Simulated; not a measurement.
# S4GaInCdAg, r2SCAN: a self-consistent calculation at fixed positions

Program: an electronic-structure code (development build), plane waves with its own PAW datasets. The cell is a crystal's, with a point defect. It was generated, and needn't be a real material.

## Input

Lengths are in Å, energies in eV and positions fractional. Keys for the starting density, mixing and convergence are left out.

```yaml
crystal:
  lattice:
    - [4.031634, 0.027842, 0.000944]
    - [-1.991705, 3.581096, 0.012069]
    - [0.003067, 0.047067, 13.281361]
  atoms:
    - { symbol: S, position: [0.96933, 0.965943, 0.34528] }
    - { symbol: S, position: [0.336261, 0.698736, 0.101433] }
    - { symbol: Ga, position: [0.319856, 0.656539, 0.27792] }
    - { symbol: In, position: [0.295159, 0.61443, 0.814308] }
    - { symbol: Cd, position: [0.017389, 0.001523, 0.538405] }
    - { symbol: S, position: [0.702178, 0.351237, 0.927417] }
    - { symbol: S, position: [0.33534, 0.673788, 0.609308] }
    - { symbol: Ag, position: [0.708333, 0.383922, 0.407188] }
kpoints:
  mp_grid: { grid: [5, 5, 2], shift: [0.5, 0.0, 0.5] }
magnetization:
  spin_polarized: false
scf:
  occupations: { method: gaussian, width: 0.0937 }
  lower_state_search: "off"
hamiltonian:
  pseudopotentials: { kind: paw }
  xc: r2scan
basis:
  ecutwfc: 500
```

## Result

- Free energy: -28896.9634 eV per cell, -3612.1204 eV per atom (its zero depends on the PAW datasets)
- Energy extrapolated to zero smearing: -28896.9520 eV per cell
- Valence electrons: 89
- k-points at the start of the run: 25
- Spin: not polarised

Electrons near each atom are the smooth valence density's integral over a sphere (radii in Å: S 1.32, Ga 1.40, In 1.40, Cd 1.40, Ag 1.40). The spheres may overlap, only waves up to 11 Å⁻¹ are summed, and the values aren't ionic charges.

| Atom | Electrons |
|---|---|
| S 1 | 5.59 |
| S 2 | 5.01 |
| Ga 3 | 12.01 |
| In 4 | 11.24 |
| Cd 5 | 18.83 |
| S 6 | 5.03 |
| S 7 | 5.35 |
| Ag 8 | 18.30 |

Long-wave Fourier components of the smooth valence density, as its integral over the cell times exp(-iG·r), in electrons:

| h k l | d, Å | Re | Im |
|---|---|---|---|
| 0 0 1 | 13.281 | -29.4 | -8.55 |
| 0 0 2 | 6.641 | 7.84 | 18.4 |
| 0 0 3 | 4.427 | -8.02 | 4.09 |
| 0 1 0 | 3.595 | -8.92 | 8.55 |
| 1 0 0 | 3.537 | 3.44 | -6.99 |
| 1 -1 0 | 3.496 | -2.70 | 4.67 |
| 0 1 1 | 3.476 | -10.7 | 10.9 |
| 0 1 -1 | 3.464 | -9.70 | 1.21 |
| 1 0 1 | 3.421 | -8.17 | -4.58 |
| 1 0 -1 | 3.414 | -19.5 | -12.9 |
| 1 -1 -1 | 3.383 | -8.62 | 5.46 |
| 1 -1 1 | 3.378 | -17.4 | 15.8 |
| 0 0 4 | 3.320 | -3.05 | -18.2 |
| 0 1 2 | 3.171 | 22.8 | -32.8 |

This state isn't known to be the ground state.
